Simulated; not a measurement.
# TaP2, LC-ωPBE: a self-consistent calculation at fixed positions

Program: an electronic-structure code (development build), plane waves with its own PAW datasets. The system is an isolated atom, molecule or cluster in a periodic box.

## Input

Lengths are in Å, energies in eV and positions fractional. Keys for the starting density, mixing and convergence are left out.

```yaml
crystal:
  lattice:
    - [10.499154, 0.0, 0.0]
    - [0.0, 10.499154, 0.0]
    - [0.0, 0.0, 10.499154]
  atoms:
    - { symbol: Ta, position: [0.5, 0.5, 0.5] }
    - { symbol: P, position: [0.651856625, 0.348143375, 0.5] }
    - { symbol: P, position: [0.651856625, 0.651856625, 0.5] }
kpoints:
  mp_grid: { grid: [1, 1, 1], shift: [0, 0, 0] }
magnetization:
  spin_polarized: true
scf:
  occupations: { method: fermi_dirac }
hamiltonian:
  pseudopotentials: { kind: paw }
  xc: lc_wpbe
basis:
  ecutwfc: 420
```

## Result

- Free energy: -11428.8858 eV per cell, -3809.6286 eV per atom (its zero depends on the PAW datasets)
- Energy extrapolated to zero smearing: -11428.8858 eV per cell
- Valence electrons: 23
- k-points at the start of the run: 1
- Spin: collinear
- Total spin moment of the cell: about 1.0 μB

Electrons near each atom are the smooth valence density's integral over a sphere (radii in Å: Ta 1.40, P 1.39). The spheres may overlap, only waves up to 11 Å⁻¹ are summed, and the values aren't ionic charges. The spin moments are the program's own, from other spheres that don't overlap.

| Atom | Electrons | Spin moment, μB |
|---|---|---|
| Ta 1 | 11.26 | 0.54 |
| P 2 | 4.31 | -0.10 |
| P 3 | 4.31 | -0.10 |

Long-wave Fourier components of the smooth valence density, as its integral over the cell times exp(-iG·r), in electrons:

| h k l | d, Å | Re | Im |
|---|---|---|---|
| 0 0 1 | 10.499 | -21.2 | 0.00 |
| 0 1 0 | 10.499 | -17.4 | 0.00 |
| 1 0 0 | 10.499 | -17.4 | 8.10 |
| 0 1 1 | 7.424 | 16.1 | 0.00 |
| 0 1 -1 | 7.424 | 16.1 | 0.00 |
| 1 0 1 | 7.424 | 16.2 | -7.33 |
| 1 0 -1 | 7.424 | 16.2 | -7.33 |
| 1 1 0 | 7.424 | 14.2 | -4.40 |
| 1 -1 0 | 7.424 | 14.2 | -4.40 |
| 1 1 1 | 6.062 | -13.3 | 3.99 |
| 1 1 -1 | 6.062 | -13.3 | 3.99 |
| 1 -1 1 | 6.062 | -13.3 | 3.99 |
| 1 -1 -1 | 6.062 | -13.3 | 3.99 |
| 0 0 2 | 5.250 | 16.9 | 0.00 |

A later search on this cell and these settings reached a state 15 meV per atom lower, so the state above isn't the ground state.
